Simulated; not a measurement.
# O8Y2Nb2, PBE: a self-consistent calculation at fixed positions

Program: an electronic-structure code (development build), plane waves with its own PAW datasets. The cell matches entry 1530910 of the Crystallography Open Database, at 0.976 times its volume per atom.

## Input

Lengths are in Å, energies in eV and positions fractional. Keys for the starting density, mixing and convergence are left out.

```yaml
crystal:
  lattice:
    - [3.490298, 5.428637, 0.0]
    - [3.490298, -5.428637, 0.0]
    - [3.655414, 0.0, -3.77605]
  atoms:
    - { symbol: O, position: [0.286, 0.2024, 0.6626] }
    - { symbol: O, position: [0.7976, 0.714, 0.8374] }
    - { symbol: O, position: [0.714, 0.7976, 0.3374] }
    - { symbol: O, position: [0.2024, 0.286, 0.1626] }
    - { symbol: "Y", position: [0.6212, 0.3788, 0.75] }
    - { symbol: "Y", position: [0.3788, 0.6212, 0.25] }
    - { symbol: Nb, position: [0.1445, 0.8555, 0.75] }
    - { symbol: Nb, position: [0.8555, 0.1445, 0.25] }
    - { symbol: O, position: [0.5738, 0.01, 0.7032] }
    - { symbol: O, position: [0.99, 0.4262, 0.7968] }
    - { symbol: O, position: [0.4262, 0.99, 0.2968] }
    - { symbol: O, position: [0.01, 0.5738, 0.2032] }
kpoints:
  mp_grid: { grid: [4, 4, 5], shift: [0.0, 0.0, 0.0] }
magnetization:
  spin_polarized: false
scf:
  occupations: { method: fermi_dirac }
  lower_state_search: "off"
hamiltonian:
  pseudopotentials: { kind: paw }
  xc: pbe
basis:
  ecutwfc: 420
```

## Result

- Free energy: -21359.3211 eV per cell, -1779.9434 eV per atom (its zero depends on the PAW datasets)
- Energy extrapolated to zero smearing: -21359.3211 eV per cell
- Valence electrons: 96
- k-points at the start of the run: 27
- Spin: not polarised

Electrons near each atom are the smooth valence density's integral over a sphere (radii in Å: O 0.95, Y 1.40, Nb 1.40). The spheres may overlap, only waves up to 11 Å⁻¹ are summed, and the values aren't ionic charges.

| Atom | Electrons |
|---|---|
| O 1 | 5.83 |
| O 2 | 5.83 |
| O 3 | 5.83 |
| O 4 | 5.83 |
| Y 5 | 8.96 |
| Y 6 | 8.96 |
| Nb 7 | 12.59 |
| Nb 8 | 12.59 |
| O 9 | 5.80 |
| O 10 | 5.80 |
| O 11 | 5.80 |
| O 12 | 5.80 |

Long-wave Fourier components of the smooth valence density, as its integral over the cell times exp(-iG·r), in electrons:

| h k l | d, Å | Re | Im |
|---|---|---|---|
| 1 -1 0 | 5.429 | -5.36 | 0.00 |
| 0 1 1 | 4.718 | -8.08 | 0.00 |
| 1 0 1 | 4.718 | 8.08 | 0.00 |
| 0 1 0 | 4.553 | 2.40 | 0.00 |
| 1 0 0 | 4.553 | 2.40 | 0.00 |
| 1 -1 1 | 3.100 | 25.3 | 0.00 |
| 1 -1 -1 | 3.100 | -25.3 | 0.00 |
| 1 -2 -1 | 2.978 | -4.18 | 0.00 |
| 2 -1 1 | 2.978 | 4.18 | 0.00 |
| 1 -2 0 | 2.935 | -7.29 | 0.00 |
| 2 -1 0 | 2.935 | -7.29 | 0.00 |
| 0 2 1 | 2.934 | -22.4 | 0.00 |
| 2 0 1 | 2.934 | 22.4 | 0.00 |
| 2 -2 0 | 2.714 | 0.28 | 0.00 |

This state isn't known to be the ground state.
